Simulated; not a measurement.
# Tm4Zn8, PBE: a self-consistent calculation at fixed positions

Program: an electronic-structure code (development build), plane waves with its own PAW datasets. The cell is disordered. It was generated, and needn't be a real material.

## Input

Lengths are in Å, energies in eV and positions fractional. Keys for the starting density, mixing and convergence are left out.

```yaml
crystal:
  lattice:
    - [4.889564, 3.765847, -0.426833]
    - [-1.3282, 4.640525, -0.337194]
    - [-0.273779, -1.371078, 8.624689]
  atoms:
    - { symbol: Tm, position: [0.460279, 0.682458, 0.158215] }
    - { symbol: Tm, position: [0.705406, 0.794005, 0.508244] }
    - { symbol: Tm, position: [0.935554, 0.260667, 0.714446] }
    - { symbol: Tm, position: [0.397296, 0.412773, 0.739647] }
    - { symbol: Zn, position: [0.541606, 0.007311, 0.957495] }
    - { symbol: Zn, position: [0.855169, 0.307384, 0.023303] }
    - { symbol: Zn, position: [0.959399, 0.809533, 0.880024] }
    - { symbol: Zn, position: [0.494578, 0.349486, 0.395728] }
    - { symbol: Zn, position: [0.140323, 0.236627, 0.382322] }
    - { symbol: Zn, position: [0.237829, 0.280524, 0.136749] }
    - { symbol: Zn, position: [0.249534, 0.820399, 0.524077] }
    - { symbol: Zn, position: [0.917582, 0.70515, 0.235189] }
kpoints:
  mp_grid: { grid: [3, 4, 2], shift: [0.0, 0.5, 0.0] }
magnetization:
  spin_polarized: false
scf:
  occupations: { method: fermi_dirac }
  lower_state_search: "off"
hamiltonian:
  pseudopotentials: { kind: paw }
  xc: pbe
basis:
  ecutwfc: 420
```

## Result

- Free energy: -78196.6636 eV per cell, -6516.3886 eV per atom (its zero depends on the PAW datasets)
- Energy extrapolated to zero smearing: -78195.9543 eV per cell
- Valence electrons: 188
- k-points at the start of the run: 12
- Spin: not polarised

Electrons near each atom are the smooth valence density's integral over a sphere (radii in Å: Tm 1.40, Zn 1.40). The spheres may overlap, only waves up to 11 Å⁻¹ are summed, and the values aren't ionic charges.

| Atom | Electrons |
|---|---|
| Tm 1 | 21.03 |
| Tm 2 | 21.01 |
| Tm 3 | 21.02 |
| Tm 4 | 20.95 |
| Zn 5 | 11.27 |
| Zn 6 | 11.48 |
| Zn 7 | 11.34 |
| Zn 8 | 11.50 |
| Zn 9 | 11.38 |
| Zn 10 | 11.64 |
| Zn 11 | 11.43 |
| Zn 12 | 11.32 |

Long-wave Fourier components of the smooth valence density, as its integral over the cell times exp(-iG·r), in electrons:

| h k l | d, Å | Re | Im |
|---|---|---|---|
| 0 0 1 | 8.478 | -5.70 | 1.98 |
| 1 0 0 | 5.701 | -9.95 | -0.53 |
| 1 0 -1 | 5.021 | 9.56 | -12.8 |
| 1 0 1 | 4.486 | -7.80 | 13.3 |
| 0 1 0 | 4.438 | -15.2 | -3.04 |
| 1 1 0 | 4.295 | -6.59 | -5.37 |
| 1 1 -1 | 4.268 | 17.2 | -16.3 |
| 0 0 2 | 4.239 | -3.89 | -12.4 |
| 0 1 -1 | 4.208 | -23.4 | -10.4 |
| 0 1 1 | 3.704 | 20.5 | -4.14 |
| 1 0 -2 | 3.618 | -4.40 | 10.7 |
| 1 1 1 | 3.506 | -7.04 | 16.4 |
| 1 1 -2 | 3.462 | 10.5 | 0.68 |
| 0 1 -2 | 3.333 | 24.4 | 9.88 |

This state isn't known to be the ground state.
